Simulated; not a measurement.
# Pd2O2, PBEsol: a self-consistent calculation at fixed positions

Program: an electronic-structure code (development build), plane waves with its own PAW datasets. The cell is a known structure type with other elements put in, at an estimated volume. It was generated, and needn't be a real material.

## Input

Lengths are in Å, energies in eV and positions fractional. Keys for the starting density, mixing and convergence are left out.

```yaml
crystal:
  lattice:
    - [3.017252, 0.0, 0.0]
    - [0.0, 3.017252, 0.0]
    - [0.0, 0.0, 5.300041]
  atoms:
    - { symbol: Pd, position: [0.5, 0.0, 0.0] }
    - { symbol: Pd, position: [0.0, 0.5, 0.5] }
    - { symbol: O, position: [0.0, 0.0, 0.25] }
    - { symbol: O, position: [0.0, 0.0, 0.75] }
kpoints:
  mp_grid: { grid: [6, 6, 4], shift: [0.5, 0.5, 0.0] }
magnetization:
  spin_polarized: false
scf:
  occupations: { method: fermi_dirac }
  lower_state_search: "off"
hamiltonian:
  pseudopotentials: { kind: paw }
  xc: pbesol
basis:
  ecutwfc: 420
```

## Result

- Free energy: -14931.8488 eV per cell, -3732.9622 eV per atom (its zero depends on the PAW datasets)
- Energy extrapolated to zero smearing: -14931.8317 eV per cell
- Valence electrons: 48
- k-points at the start of the run: 18
- Spin: not polarised

Electrons near each atom are the smooth valence density's integral over a sphere (radii in Å: Pd 1.40, O 0.95). The spheres may overlap, only waves up to 11 Å⁻¹ are summed, and the values aren't ionic charges.

| Atom | Electrons |
|---|---|
| Pd 1 | 17.68 |
| Pd 2 | 17.68 |
| O 3 | 5.69 |
| O 4 | 5.69 |

Long-wave Fourier components of the smooth valence density, as its integral over the cell times exp(-iG·r), in electrons:

| h k l | d, Å | Re | Im |
|---|---|---|---|
| 0 1 0 | 3.017 | 8.55 | 0.00 |
| 1 0 0 | 3.017 | 8.55 | 0.00 |
| 0 0 2 | 2.650 | 12.9 | 0.00 |
| 0 1 1 | 2.622 | 20.6 | 0.00 |
| 0 1 -1 | 2.622 | 20.6 | 0.00 |
| 1 0 1 | 2.622 | -20.6 | 0.00 |
| 1 0 -1 | 2.622 | -20.6 | 0.00 |
| 1 1 0 | 2.134 | -9.73 | 0.00 |
| 1 -1 0 | 2.134 | -9.73 | 0.00 |
| 0 1 2 | 1.991 | -6.00 | 0.00 |
| 0 1 -2 | 1.991 | -6.00 | 0.00 |
| 1 0 2 | 1.991 | -6.00 | 0.00 |
| 1 0 -2 | 1.991 | -6.00 | 0.00 |
| 1 1 2 | 1.662 | -15.1 | 0.00 |

This state isn't known to be the ground state.
